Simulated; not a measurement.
# Pt4H2, r2SCAN: a self-consistent calculation at fixed positions

Program: an electronic-structure code (development build), plane waves with its own PAW datasets. The cell is a known structure type with other elements put in, at an estimated volume. It was generated, and needn't be a real material.

## Input

Lengths are in Å, energies in eV and positions fractional. Keys for the starting density, mixing and convergence are left out.

```yaml
crystal:
  lattice:
    - [-4.902801, 0.0, 0.0]
    - [0.0, 0.0, 3.607061]
    - [0.0, 4.237421, 1.80353]
  atoms:
    - { symbol: Pt, position: [0.75, 0.62, 0.76] }
    - { symbol: Pt, position: [0.25, 0.38, 0.24] }
    - { symbol: Pt, position: [0.0, 0.0, 0.0] }
    - { symbol: Pt, position: [0.5, 0.0, 0.0] }
    - { symbol: H, position: [0.75, 0.33, 0.34] }
    - { symbol: H, position: [0.25, 0.67, 0.66] }
kpoints:
  mp_grid: { grid: [4, 5, 4], shift: [0.0, 0.0, 0.0] }
magnetization:
  spin_polarized: false
scf:
  occupations: { method: gaussian, width: 0.0466 }
  lower_state_search: "off"
hamiltonian:
  pseudopotentials: { kind: paw }
  xc: r2scan
basis:
  ecutwfc: 500
```

## Result

- Free energy: -50171.1482 eV per cell, -8361.8580 eV per atom (its zero depends on the PAW datasets)
- Energy extrapolated to zero smearing: -50171.1451 eV per cell
- Valence electrons: 74
- k-points at the start of the run: 33
- Spin: not polarised

Electrons near each atom are the smooth valence density's integral over a sphere (radii in Å: Pt 1.40, H 0.66). The spheres may overlap, only waves up to 11 Å⁻¹ are summed, and the values aren't ionic charges.

| Atom | Electrons |
|---|---|
| Pt 1 | 17.38 |
| Pt 2 | 17.38 |
| Pt 3 | 17.75 |
| Pt 4 | 17.75 |
| H 5 | 0.46 |
| H 6 | 0.46 |

Long-wave Fourier components of the smooth valence density, as its integral over the cell times exp(-iG·r), in electrons:

| h k l | d, Å | Re | Im |
|---|---|---|---|
| 0 0 1 | 4.237 | 28.5 | 0.00 |
| 0 1 0 | 3.319 | 5.78 | 0.00 |
| 0 1 1 | 3.319 | 5.78 | 0.00 |
| 1 0 1 | 3.206 | -21.8 | 0.00 |
| 1 0 -1 | 3.206 | 21.8 | 0.00 |
| 1 1 0 | 2.748 | -12.6 | 0.00 |
| 1 1 1 | 2.748 | 12.7 | 0.00 |
| 1 -1 0 | 2.748 | 12.6 | 0.00 |
| 1 -1 -1 | 2.748 | -12.7 | 0.00 |
| 2 0 0 | 2.451 | -0.87 | 0.00 |
| 0 1 2 | 2.224 | 25.5 | 0.00 |
| 0 1 -1 | 2.224 | 25.5 | 0.00 |
| 2 0 1 | 2.122 | 13.6 | 0.00 |
| 2 0 -1 | 2.122 | 13.6 | 0.00 |

This state isn't known to be the ground state.
